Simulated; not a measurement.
# Ca2Os2O6, PBE: a self-consistent calculation at fixed positions

Program: an electronic-structure code (development build), plane waves with its own PAW datasets. The cell is a known structure type with other elements put in, then strained and with its atoms displaced. It was generated, and needn't be a real material.

## Input

Lengths are in Å, energies in eV and positions fractional. Keys for the starting density, mixing and convergence are left out.

```yaml
crystal:
  lattice:
    - [3.219731, 0.008578, 0.002044]
    - [1.596349, -5.066281, -0.022025]
    - [-0.004756, -0.034041, -7.540352]
  atoms:
    - { symbol: Ca, position: [0.252616, 0.498453, 0.751497] }
    - { symbol: Ca, position: [0.740134, 0.503248, 0.248273] }
    - { symbol: Os, position: [0.003485, 0.998416, 0.004346] }
    - { symbol: Os, position: [0.990833, 0.007319, 0.502688] }
    - { symbol: O, position: [0.93298, 0.145527, 0.749634] }
    - { symbol: O, position: [0.07677, 0.843227, 0.253546] }
    - { symbol: O, position: [0.619371, 0.749349, 0.950252] }
    - { symbol: O, position: [0.365733, 0.250952, 0.446599] }
    - { symbol: O, position: [0.369884, 0.254151, 0.046976] }
    - { symbol: O, position: [0.628786, 0.74806, 0.5492] }
kpoints:
  mp_grid: { grid: [6, 4, 3], shift: [0.0, 0.5, 0.0] }
magnetization:
  spin_polarized: false
scf:
  occupations: { method: cold, width: 0.1341 }
  lower_state_search: "off"
hamiltonian:
  pseudopotentials: { kind: paw }
  xc: pbe
basis:
  ecutwfc: 420
```

## Result

- Free energy: -29809.3903 eV per cell, -2980.9390 eV per atom (its zero depends on the PAW datasets)
- Energy extrapolated to zero smearing: -29809.3889 eV per cell
- Valence electrons: 88
- k-points at the start of the run: 36
- Spin: not polarised

Electrons near each atom are the smooth valence density's integral over a sphere (radii in Å: Ca 1.40, Os 1.40, O 0.95). The spheres may overlap, only waves up to 11 Å⁻¹ are summed, and the values aren't ionic charges.

| Atom | Electrons |
|---|---|
| Ca 1 | 8.50 |
| Ca 2 | 8.54 |
| Os 3 | 14.99 |
| Os 4 | 15.02 |
| O 5 | 5.70 |
| O 6 | 5.70 |
| O 7 | 5.66 |
| O 8 | 5.66 |
| O 9 | 5.66 |
| O 10 | 5.65 |

Long-wave Fourier components of the smooth valence density, as the integral over the cell of the density times exp(-iG·r), in electrons:

| h k l | d, Å | Re | Im |
|---|---|---|---|
| 0 0 1 | 7.540 | 0.10 | -0.21 |
| 0 1 0 | 5.070 | 16.0 | -0.13 |
| 0 1 1 | 4.225 | 1.93 | 0.69 |
| 0 1 -1 | 4.190 | -2.45 | 0.26 |
| 0 0 2 | 3.770 | 14.6 | -0.42 |
| 1 0 0 | 3.074 | 13.4 | -0.24 |
| 1 1 0 | 3.064 | 13.6 | -0.26 |
| 0 1 2 | 3.039 | 24.0 | -1.14 |
| 0 1 -2 | 3.012 | 23.7 | 0.10 |
| 1 0 -1 | 2.850 | -3.54 | -0.98 |
| 1 0 1 | 2.842 | 2.79 | -0.60 |
| 1 1 1 | 2.840 | -2.78 | -0.35 |
| 1 1 -1 | 2.837 | 3.08 | -0.04 |
| 0 2 0 | 2.535 | 5.95 | -0.69 |

This state isn't known to be the ground state.
